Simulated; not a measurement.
# H2F6, PBE0: a self-consistent calculation at fixed positions

Program: an electronic-structure code (development build), plane waves with its own PAW datasets. The cell is a known structure type with other elements put in, at an estimated volume. It was generated, and needn't be a real material.

## Input

Lengths are in Å, energies in eV and positions fractional. Keys for the starting density, mixing and convergence are left out.

```yaml
crystal:
  lattice:
    - [2.140071, 3.225239, 0.0]
    - [2.140071, -3.225239, 0.0]
    - [0.0, 0.0, -6.277542]
  atoms:
    - { symbol: H, position: [0.2138, 0.7862, 0.75] }
    - { symbol: H, position: [0.7862, 0.2138, 0.25] }
    - { symbol: F, position: [0.6004, 0.7056, 0.75] }
    - { symbol: F, position: [0.7056, 0.6004, 0.25] }
    - { symbol: F, position: [0.0338, 0.4458, 0.9315] }
    - { symbol: F, position: [0.0338, 0.4458, 0.5685] }
    - { symbol: F, position: [0.4458, 0.0338, 0.0685] }
    - { symbol: F, position: [0.4458, 0.0338, 0.4315] }
kpoints:
  mp_grid: { grid: [3, 3, 2], shift: [0, 0, 0] }
magnetization:
  spin_polarized: false
scf:
  occupations: { method: fermi_dirac }
hamiltonian:
  pseudopotentials: { kind: paw }
  xc: pbe0
basis:
  ecutwfc: 420
```

## Result

The hybrid ran on the mesh above. Its free energy and density were then corrected to a 5×5×3 mesh, by adding the change that a PBE run showed between the two meshes.

- Free energy: -4855.9743 eV per cell, -606.9968 eV per atom (its zero depends on the PAW datasets)
- Valence electrons: 44
- k-points at the start of the run: 8
- Spin: not polarised

Electrons near each atom are the smooth valence density's integral over a sphere (radii in Å: H 0.66, F 0.96). The spheres may overlap, only waves up to 11 Å⁻¹ are summed, and the values aren't ionic charges.

| Atom | Electrons |
|---|---|
| H 1 | 0.26 |
| H 2 | 0.26 |
| F 3 | 6.42 |
| F 4 | 6.42 |
| F 5 | 6.39 |
| F 6 | 6.39 |
| F 7 | 6.39 |
| F 8 | 6.39 |

Long-wave Fourier components of the smooth valence density, as its integral over the cell times exp(-iG·r), in electrons:

| h k l | d, Å | Re | Im |
|---|---|---|---|
| 1 0 0 | 3.566 | -5.70 | 2.68 |
| 0 1 0 | 3.566 | -5.70 | 2.68 |
| 1 -1 0 | 3.225 | -10.7 | 0.00 |
| 0 0 2 | 3.139 | 2.49 | 0.00 |
| 1 0 1 | 3.101 | 2.09 | 5.83 |
| 1 0 -1 | 3.101 | -2.09 | -5.83 |
| 0 1 1 | 3.101 | -2.09 | -5.83 |
| 0 1 -1 | 3.101 | 2.09 | 5.83 |
| 1 -1 1 | 2.869 | -10.8 | 0.00 |
| 1 -1 -1 | 2.869 | 10.8 | 0.00 |
| 1 0 2 | 2.356 | 5.15 | -10.3 |
| 1 0 -2 | 2.356 | 5.15 | -10.3 |
| 0 1 2 | 2.356 | 5.15 | -10.3 |
| 0 1 -2 | 2.356 | 5.15 | -10.3 |

This state isn't known to be the ground state.
